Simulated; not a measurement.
# CdIAs2, BLYP: a self-consistent calculation at fixed positions

Program: an electronic-structure code (development build), plane waves with its own PAW datasets. The cell is a known structure type with other elements put in, then strained and with its atoms displaced. It was generated, and needn't be a real material.

## Input

Lengths are in Å, energies in eV and positions fractional. Keys for the starting density, mixing and convergence are left out.

```yaml
crystal:
  lattice:
    - [3.424699, 1.968296, 0.00797]
    - [3.451052, -2.01359, -0.012159]
    - [0.15389, -0.035242, -6.819016]
  atoms:
    - { symbol: Cd, position: [0.019685, 0.982205, 0.000541] }
    - { symbol: I, position: [0.518681, 0.483975, 0.502234] }
    - { symbol: As, position: [0.317415, 0.338176, 0.209051] }
    - { symbol: As, position: [0.676489, 0.660614, 0.794867] }
kpoints:
  mp_grid: { grid: [5, 5, 3], shift: [0.5, 0.5, 0.0] }
magnetization:
  spin_polarized: false
scf:
  occupations: { method: fermi_dirac }
  lower_state_search: "off"
hamiltonian:
  pseudopotentials: { kind: paw }
  xc: blyp
basis:
  ecutwfc: 420
```

## Result

- Free energy: -25530.5644 eV per cell, -6382.6411 eV per atom (its zero depends on the PAW datasets)
- Energy extrapolated to zero smearing: -25530.5187 eV per cell
- Valence electrons: 67
- k-points at the start of the run: 38
- Spin: not polarised

Electrons near each atom are the smooth valence density's integral over a sphere (radii in Å: Cd 1.40, I 1.40, As 1.40). The spheres may overlap, only waves up to 11 Å⁻¹ are summed, and the values aren't ionic charges.

| Atom | Electrons |
|---|---|
| Cd 1 | 18.95 |
| I 2 | 15.38 |
| As 3 | 14.19 |
| As 4 | 14.22 |

Long-wave Fourier components of the smooth valence density, as its integral over the cell times exp(-iG·r), in electrons:

| h k l | d, Å | Re | Im |
|---|---|---|---|
| 0 0 1 | 6.819 | 10.5 | 0.06 |
| 0 1 0 | 3.465 | -8.20 | 0.46 |
| 1 1 0 | 3.437 | 14.1 | -0.63 |
| 1 0 0 | 3.426 | -5.94 | -0.67 |
| 0 0 2 | 3.409 | 7.02 | 0.05 |
| 0 1 1 | 3.115 | 4.32 | 2.56 |
| 1 1 1 | 3.098 | 17.0 | 0.25 |
| 1 0 1 | 3.065 | 3.62 | -3.22 |
| 0 1 -1 | 3.064 | 37.5 | 2.97 |
| 1 0 -1 | 3.058 | 39.1 | -2.21 |
| 1 1 -1 | 3.041 | -15.9 | -0.77 |
| 0 1 2 | 2.455 | 3.42 | 0.59 |
| 1 1 2 | 2.449 | 35.4 | -0.62 |
| 1 0 2 | 2.420 | 1.46 | -0.28 |

This state isn't known to be the ground state.
